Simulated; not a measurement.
# Se8Mo6Sr, PBE: a self-consistent calculation at fixed positions

Program: an electronic-structure code (development build), plane waves with its own PAW datasets. The cell is a known structure type with other elements put in, then strained and with its atoms displaced. It was generated, and needn't be a real material.

## Input

Lengths are in Å, energies in eV and positions fractional. Keys for the starting density, mixing and convergence are left out.

```yaml
crystal:
  lattice:
    - [6.53908, -0.066874, -0.034263]
    - [0.047488, 6.638173, -0.022634]
    - [0.07895, 0.090908, 6.5636]
  atoms:
    - { symbol: Se, position: [0.377963, 0.126593, 0.725674] }
    - { symbol: Se, position: [0.743483, 0.389495, 0.135887] }
    - { symbol: Se, position: [0.124757, 0.732916, 0.378227] }
    - { symbol: Se, position: [0.621758, 0.863005, 0.260007] }
    - { symbol: Se, position: [0.251702, 0.6302, 0.877182] }
    - { symbol: Se, position: [0.879937, 0.260094, 0.616194] }
    - { symbol: Se, position: [0.234571, 0.236019, 0.240239] }
    - { symbol: Se, position: [0.746911, 0.761838, 0.757178] }
    - { symbol: Mo, position: [0.224985, 0.41579, 0.565826] }
    - { symbol: Mo, position: [0.547393, 0.222452, 0.427591] }
    - { symbol: Mo, position: [0.413455, 0.561995, 0.233991] }
    - { symbol: Mo, position: [0.772796, 0.579469, 0.444933] }
    - { symbol: Mo, position: [0.438927, 0.777081, 0.586177] }
    - { symbol: Mo, position: [0.586088, 0.422914, 0.785045] }
    - { symbol: Sr, position: [0.00616, 0.980813, 0.999366] }
kpoints:
  mp_grid: { grid: [3, 3, 3], shift: [0.5, 0.5, 0.0] }
magnetization:
  spin_polarized: false
scf:
  occupations: { method: fermi_dirac }
  lower_state_search: "off"
hamiltonian:
  pseudopotentials: { kind: paw }
  xc: pbe
basis:
  ecutwfc: 420
```

## Result

- Free energy: -77040.7563 eV per cell, -5136.0504 eV per atom (its zero depends on the PAW datasets)
- Energy extrapolated to zero smearing: -77040.6381 eV per cell
- Valence electrons: 222
- k-points at the start of the run: 14
- Spin: not polarised

Electrons near each atom are the smooth valence density's integral over a sphere (radii in Å: Se 1.40, Mo 1.40, Sr 1.40). The spheres may overlap, only waves up to 11 Å⁻¹ are summed, and the values aren't ionic charges.

| Atom | Electrons |
|---|---|
| Se 1 | 15.62 |
| Se 2 | 15.41 |
| Se 3 | 15.46 |
| Se 4 | 15.42 |
| Se 5 | 15.35 |
| Se 6 | 15.42 |
| Se 7 | 15.44 |
| Se 8 | 15.54 |
| Mo 9 | 13.19 |
| Mo 10 | 13.18 |
| Mo 11 | 13.17 |
| Mo 12 | 13.20 |
| Mo 13 | 13.19 |
| Mo 14 | 13.04 |
| Sr 15 | 8.14 |

Long-wave Fourier components of the smooth valence density, as its integral over the cell times exp(-iG·r), in electrons:

| h k l | d, Å | Re | Im |
|---|---|---|---|
| 0 1 0 | 6.638 | -32.8 | 1.56 |
| 0 0 1 | 6.564 | -35.0 | 0.16 |
| 1 0 0 | 6.539 | -31.8 | -1.59 |
| 0 1 1 | 4.692 | 4.89 | 5.46 |
| 1 -1 0 | 4.666 | 5.38 | -1.41 |
| 1 1 0 | 4.651 | 1.01 | -1.89 |
| 1 0 1 | 4.648 | 5.12 | -0.95 |
| 0 1 -1 | 4.643 | 3.96 | 0.65 |
| 1 0 -1 | 4.617 | 7.47 | 1.97 |
| 1 1 1 | 3.817 | 19.7 | 0.26 |
| 1 -1 -1 | 3.808 | 12.5 | 1.16 |
| 1 -1 1 | 3.798 | 12.9 | -2.81 |
| 1 1 -1 | 3.773 | 17.4 | 0.62 |
| 0 2 0 | 3.319 | -37.6 | 0.91 |

This state isn't known to be the ground state.
